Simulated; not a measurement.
# GaTiFe2, PBE: a self-consistent calculation at fixed positions

Program: an electronic-structure code (development build), plane waves with its own PAW datasets. The cell is disordered. It was generated, and needn't be a real material.

## Input

Lengths are in Å, energies in eV and positions fractional. Keys for the starting density, mixing and convergence are left out.

```yaml
crystal:
  lattice:
    - [3.729696, -0.301073, 0.313178]
    - [-0.24699, 4.180721, -0.440478]
    - [0.100661, -0.221955, 3.688146]
  atoms:
    - { symbol: Ga, position: [0.677055, 0.175412, 0.622969] }
    - { symbol: Ti, position: [0.725481, 0.63918, 0.213829] }
    - { symbol: Fe, position: [0.27563, 0.687091, 0.765815] }
    - { symbol: Fe, position: [0.16144, 0.214077, 0.065295] }
kpoints:
  mp_grid: { grid: [5, 5, 5], shift: [0.0, 0.5, 0.0] }
magnetization:
  spin_polarized: false
scf:
  occupations: { method: fermi_dirac }
  lower_state_search: "off"
hamiltonian:
  pseudopotentials: { kind: paw }
  xc: pbe
basis:
  ecutwfc: 420
```

## Result

- Free energy: -15242.8982 eV per cell, -3810.7246 eV per atom (its zero depends on the PAW datasets)
- Energy extrapolated to zero smearing: -15242.8098 eV per cell
- Valence electrons: 57
- k-points at the start of the run: 63
- Spin: not polarised

Electrons near each atom are the smooth valence density's integral over a sphere (radii in Å: Ga 1.40, Ti 1.40, Fe 1.40). The spheres may overlap, only waves up to 11 Å⁻¹ are summed, and the values aren't ionic charges.

| Atom | Electrons |
|---|---|
| Ga 1 | 12.42 |
| Ti 2 | 11.17 |
| Fe 3 | 15.90 |
| Fe 4 | 15.90 |

Long-wave Fourier components of the smooth valence density, as the integral over the cell of the density times exp(-iG·r), in electrons:

| h k l | d, Å | Re | Im |
|---|---|---|---|
| 0 1 0 | 4.118 | -3.16 | -3.18 |
| 1 0 0 | 3.698 | -1.11 | -5.96 |
| 0 0 1 | 3.629 | 7.60 | 6.36 |
| 0 1 -1 | 2.953 | 1.75 | -4.11 |
| 1 -1 0 | 2.949 | -1.77 | 6.12 |
| 1 0 1 | 2.720 | 15.6 | -19.2 |
| 1 1 0 | 2.589 | 3.55 | -3.11 |
| 0 1 1 | 2.539 | -5.52 | -0.22 |
| 1 -1 1 | 2.526 | 7.82 | -20.6 |
| 1 0 -1 | 2.478 | -0.25 | -7.34 |
| 1 1 -1 | 2.138 | 3.59 | -28.0 |
| 1 -1 -1 | 2.108 | 19.1 | 22.4 |
| 1 1 1 | 2.078 | -20.7 | 6.73 |
| 0 2 0 | 2.059 | -18.8 | -20.4 |

This state isn't known to be the ground state. Spin polarisation was switched off, and a magnetic state may lie much lower.
